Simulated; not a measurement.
# Li2PbCd, PBE with spin-orbit coupling: a self-consistent calculation at fixed positions

Program: an electronic-structure code (development build), plane waves with its own PAW datasets. The cell is strained, with displaced atoms. It was generated, and needn't be a real material.

## Input

Lengths are in Å, energies in eV and positions fractional. Keys for the starting density, mixing and convergence are left out.

```yaml
crystal:
  lattice:
    - [0.045916, 3.335936, 3.331176]
    - [3.40621, -0.009557, 3.386649]
    - [3.429619, 3.414818, -0.032966]
  atoms:
    - { symbol: Li, position: [0.233884, 0.257728, 0.252089] }
    - { symbol: Pb, position: [0.999279, 0.00052, 0.991129] }
    - { symbol: Cd, position: [0.737632, 0.750643, 0.75558] }
    - { symbol: Li, position: [0.513226, 0.504201, 0.495872] }
kpoints:
  mp_grid: { grid: [5, 5, 5], shift: [0.5, 0.0, 0.0] }
magnetization:
  noncollinear: true
  spin_orbit: true
scf:
  occupations: { method: fermi_dirac }
hamiltonian:
  pseudopotentials: { kind: paw_fr }
  xc: pbe
basis:
  ecutwfc: 420
```

## Result

- Free energy: -20612.5251 eV per cell, -5153.1313 eV per atom (its zero depends on the PAW datasets)
- Energy extrapolated to zero smearing: -20612.5144 eV per cell
- Valence electrons: 40
- k-points at the start of the run: 63
- Spin: spinor wavefunctions, with every site's spin moment under 0.01 μB

Electrons near each atom are the smooth valence density's integral over a sphere (radii in Å: Li 1.40, Pb 1.40, Cd 1.40). The spheres may overlap, only waves up to 11 Å⁻¹ are summed, and the values aren't ionic charges.

| Atom | Electrons |
|---|---|
| Li 1 | 2.63 |
| Pb 2 | 12.22 |
| Cd 3 | 18.82 |
| Li 4 | 2.58 |

Long-wave Fourier components of the smooth valence density, as its integral over the cell times exp(-iG·r), in electrons:

| h k l | d, Å | Re | Im |
|---|---|---|---|
| 0 0 1 | 3.959 | 7.99 | 14.0 |
| 0 1 0 | 3.923 | 7.39 | 13.5 |
| 1 1 1 | 3.907 | 7.92 | -12.8 |
| 1 0 0 | 3.837 | 6.30 | 13.6 |
| 0 1 1 | 3.394 | -6.04 | 1.12 |
| 1 0 1 | 3.379 | -6.04 | -0.40 |
| 1 1 0 | 3.374 | -6.02 | -1.37 |
| 1 1 2 | 2.420 | 20.2 | 0.62 |
| 0 1 -1 | 2.420 | 20.2 | -0.12 |
| 1 2 1 | 2.402 | 20.1 | 0.49 |
| 1 0 -1 | 2.385 | 19.9 | 0.98 |
| 1 -1 0 | 2.370 | 19.8 | 1.10 |
| 2 1 1 | 2.357 | 19.6 | 1.57 |
| 1 0 2 | 2.063 | 2.86 | -7.49 |

This state isn't known to be the ground state.
